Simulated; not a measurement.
# TiRb2F6, r2SCAN +U: a self-consistent calculation at fixed positions

Program: an electronic-structure code (development build), plane waves with its own PAW datasets. The cell is a known structure type with other elements put in, then strained and with its atoms displaced. It was generated, and needn't be a real material.

## Input

Lengths are in Å, energies in eV and positions fractional. Keys for the starting density, mixing and convergence are left out.

```yaml
crystal:
  lattice:
    - [5.915933, 0.085815, 0.032407]
    - [-2.883649, 5.343158, 0.07607]
    - [0.026101, 0.085815, 5.0397]
  atoms:
    - { symbol: Ti, position: [0.010136, 0.997074, 0.010903], spin: 1.0 }
    - { symbol: Rb, position: [0.668715, 0.312271, 0.2891] }
    - { symbol: Rb, position: [0.336216, 0.669221, 0.701153] }
    - { symbol: F, position: [0.153371, 0.870182, 0.21641] }
    - { symbol: F, position: [0.147095, 0.302173, 0.216482] }
    - { symbol: F, position: [0.721611, 0.848807, 0.209517] }
    - { symbol: F, position: [0.858238, 0.146599, 0.791029] }
    - { symbol: F, position: [0.294428, 0.144723, 0.770076] }
    - { symbol: F, position: [0.851759, 0.71913, 0.784312] }
kpoints:
  mp_grid: { grid: [4, 4, 4], shift: [0.5, 0.5, 0.0] }
magnetization:
  spin_polarized: true
scf:
  occupations: { method: fermi_dirac, width: 0.0302 }
hamiltonian:
  pseudopotentials: { kind: paw }
  xc: r2scan
  hubbard: { sites: [{ species: Ti, l: d, u_eff: 5.15 }], projectors: atomic }
basis:
  ecutwfc: 500
```

## Result

- Free energy: -13927.2075 eV per cell, -1547.4675 eV per atom (its zero depends on the PAW datasets)
- Energy extrapolated to zero smearing: -13927.2075 eV per cell
- Valence electrons: 72
- k-points at the start of the run: 32
- Spin: collinear, with every site's spin moment under 0.01 μB

Electrons near each atom are the smooth valence density's integral over a sphere (radii in Å: Ti 1.40, Rb 1.40, F 0.96). The spheres may overlap, only waves up to 11 Å⁻¹ are summed, and the values aren't ionic charges.

| Atom | Electrons |
|---|---|
| Ti 1 | 12.61 |
| Rb 2 | 7.44 |
| Rb 3 | 7.44 |
| F 4 | 6.82 |
| F 5 | 6.74 |
| F 6 | 6.79 |
| F 7 | 6.76 |
| F 8 | 6.75 |
| F 9 | 6.74 |

Eigenvalues of the Hubbard occupation matrices (spin up; spin down):

- Ti 1 3d: 0.23 0.24 0.27 0.42 0.46; 0.23 0.24 0.27 0.42 0.46

Long-wave Fourier components of the smooth valence density, as its integral over the cell times exp(-iG·r), in electrons:

| h k l | d, Å | Re | Im |
|---|---|---|---|
| 0 1 0 | 5.382 | 16.8 | -0.32 |
| 1 0 0 | 5.246 | 15.6 | -0.58 |
| 1 -1 0 | 5.123 | 15.7 | -0.24 |
| 0 0 1 | 5.037 | 14.0 | -0.56 |
| 0 1 1 | 3.742 | 9.72 | -0.12 |
| 1 0 1 | 3.680 | 13.4 | -0.26 |
| 0 1 -1 | 3.617 | 13.4 | 0.78 |
| 1 -1 -1 | 3.605 | 13.1 | -0.21 |
| 1 0 -1 | 3.588 | 10.8 | 1.66 |
| 1 -1 1 | 3.578 | 10.5 | -0.16 |
| 1 1 0 | 3.107 | 6.28 | 0.03 |
| 1 -2 0 | 3.030 | 6.39 | -4.91 |
| 2 -1 0 | 2.957 | 6.23 | 0.48 |
| 0 2 0 | 2.691 | -11.6 | 0.98 |

This state isn't known to be the ground state.
